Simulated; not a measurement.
# Cs4O4, r2SCAN: a self-consistent calculation at fixed positions

Program: an electronic-structure code (development build), plane waves with its own PAW datasets. The cell is strained, with displaced atoms. It was generated, and needn't be a real material.

## Input

Lengths are in Å, energies in eV and positions fractional. Keys for the starting density, mixing and convergence are left out.

```yaml
crystal:
  lattice:
    - [2.250914, 3.824945, 3.313899]
    - [6.761896, -3.752013, -3.405313]
    - [2.318914, 3.845519, -3.383658]
  atoms:
    - { symbol: Cs, position: [0.637211, 0.376068, 0.249756] }
    - { symbol: Cs, position: [0.130171, 0.867365, 0.245767] }
    - { symbol: Cs, position: [0.876928, 0.120505, 0.752918] }
    - { symbol: Cs, position: [0.375133, 0.627381, 0.746189] }
    - { symbol: O, position: [0.385038, 0.004326, 0.614929] }
    - { symbol: O, position: [0.879948, 0.501503, 0.629219] }
    - { symbol: O, position: [0.628088, 0.000875, 0.376218] }
    - { symbol: O, position: [0.116524, 0.500265, 0.379311] }
kpoints:
  mp_grid: { grid: [4, 3, 4], shift: [0.5, 0.5, 0.0] }
magnetization:
  spin_polarized: false
scf:
  occupations: { method: gaussian, width: 0.1099 }
  lower_state_search: "off"
hamiltonian:
  pseudopotentials: { kind: paw }
  xc: r2scan
basis:
  ecutwfc: 500
```

## Result

- Free energy: -25016.3501 eV per cell, -3127.0438 eV per atom (its zero depends on the PAW datasets)
- Energy extrapolated to zero smearing: -25016.3501 eV per cell
- Valence electrons: 60
- k-points at the start of the run: 24
- Spin: not polarised

Electrons near each atom are the smooth valence density's integral over a sphere (radii in Å: Cs 1.40, O 0.95). The spheres may overlap, only waves up to 11 Å⁻¹ are summed, and the values aren't ionic charges.

| Atom | Electrons |
|---|---|
| Cs 1 | 6.70 |
| Cs 2 | 6.70 |
| Cs 3 | 6.69 |
| Cs 4 | 6.70 |
| O 5 | 5.50 |
| O 6 | 5.49 |
| O 7 | 5.50 |
| O 8 | 5.50 |

Long-wave Fourier components of the smooth valence density, as its integral over the cell times exp(-iG·r), in electrons:

| h k l | d, Å | Re | Im |
|---|---|---|---|
| 0 1 0 | 7.705 | -0.07 | 0.37 |
| 0 1 1 | 5.138 | 0.09 | 0.00 |
| 0 0 1 | 5.049 | -16.0 | -0.02 |
| 1 0 0 | 5.034 | 0.40 | 0.55 |
| 1 -1 0 | 5.019 | -17.0 | 0.08 |
| 1 0 1 | 4.462 | 0.46 | -0.04 |
| 1 1 1 | 3.908 | 20.5 | -0.51 |
| 0 2 0 | 3.853 | 20.4 | -0.45 |
| 1 -1 1 | 3.817 | 2.58 | 0.55 |
| 0 2 1 | 3.773 | 3.17 | 0.92 |
| 1 1 0 | 3.704 | 2.41 | 0.09 |
| 1 -2 0 | 3.685 | 0.36 | 0.73 |
| 0 1 -1 | 3.670 | -0.11 | 0.13 |
| 1 -1 -1 | 3.348 | 14.8 | -0.77 |

This state isn't known to be the ground state.
